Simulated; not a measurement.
# Nb3Mn3Si3, a composed functional: a self-consistent calculation at fixed positions

Program: an electronic-structure code (development build), plane waves with its own PAW datasets. The cell is a known structure type with other elements put in, at an estimated volume. It was generated, and needn't be a real material.

## Input

Lengths are in Å, energies in eV and positions fractional. Keys for the starting density, mixing and convergence are left out.

```yaml
crystal:
  lattice:
    - [6.441625, 0.0, 0.0]
    - [-3.220813, 5.578615, 0.0]
    - [0.0, 0.0, 3.576383]
  atoms:
    - { symbol: Nb, position: [0.582, 0.0, 0.5] }
    - { symbol: Nb, position: [0.418, 0.418, 0.5] }
    - { symbol: Nb, position: [0.0, 0.582, 0.5] }
    - { symbol: Mn, position: [0.252, 0.0, 0.0] }
    - { symbol: Mn, position: [0.748, 0.748, 0.0] }
    - { symbol: Mn, position: [0.0, 0.252, 0.0] }
    - { symbol: Si, position: [0.3333, 0.6667, 0.0] }
    - { symbol: Si, position: [0.6667, 0.3333, 0.0] }
    - { symbol: Si, position: [0.0, 0.0, 0.5] }
kpoints:
  mp_grid: { grid: [3, 3, 5], shift: [0.0, 0.0, 0.5] }
magnetization:
  spin_polarized: false
scf:
  occupations: { method: fermi_dirac }
  lower_state_search: "off"
hamiltonian:
  pseudopotentials: { kind: paw }
  xc:
    exchange: { pbe: { weight: 1.0, kappa: 1.189, mu: 0.2573 } }
    correlation: pbesol
basis:
  ecutwfc: 420
```

## Result

- Free energy: -27473.5168 eV per cell, -3052.6130 eV per atom (its zero depends on the PAW datasets)
- Energy extrapolated to zero smearing: -27473.3637 eV per cell
- Valence electrons: 96
- k-points at the start of the run: 12
- Spin: not polarised

Electrons near each atom are the smooth valence density's integral over a sphere (radii in Å: Nb 1.40, Mn 1.40, Si 1.40). The spheres may overlap, only waves up to 11 Å⁻¹ are summed, and the values aren't ionic charges.

| Atom | Electrons |
|---|---|
| Nb 1 | 11.40 |
| Nb 2 | 11.40 |
| Nb 3 | 11.40 |
| Mn 4 | 14.89 |
| Mn 5 | 14.89 |
| Mn 6 | 14.89 |
| Si 7 | 3.98 |
| Si 8 | 3.98 |
| Si 9 | 3.97 |

Long-wave Fourier components of the smooth valence density, as its integral over the cell times exp(-iG·r), in electrons:

| h k l | d, Å | Re | Im |
|---|---|---|---|
| 1 0 0 | 5.579 | 5.22 | 0.00 |
| 0 1 0 | 5.579 | 5.22 | 0.00 |
| 1 -1 0 | 5.579 | 5.21 | 0.00 |
| 0 0 1 | 3.576 | 12.0 | 0.00 |
| 1 1 0 | 3.221 | -16.1 | -8.64 |
| 2 -1 0 | 3.221 | -16.1 | 8.64 |
| 1 -2 0 | 3.221 | -16.1 | -8.64 |
| 1 0 1 | 3.011 | 13.0 | 0.00 |
| 1 0 -1 | 3.011 | 13.0 | 0.00 |
| 0 1 1 | 3.011 | 13.0 | 0.00 |
| 0 1 -1 | 3.011 | 13.0 | 0.00 |
| 1 -1 1 | 3.011 | 13.0 | 0.00 |
| 1 -1 -1 | 3.011 | 13.0 | 0.00 |
| 2 0 0 | 2.789 | 2.63 | 0.00 |

This state isn't known to be the ground state.
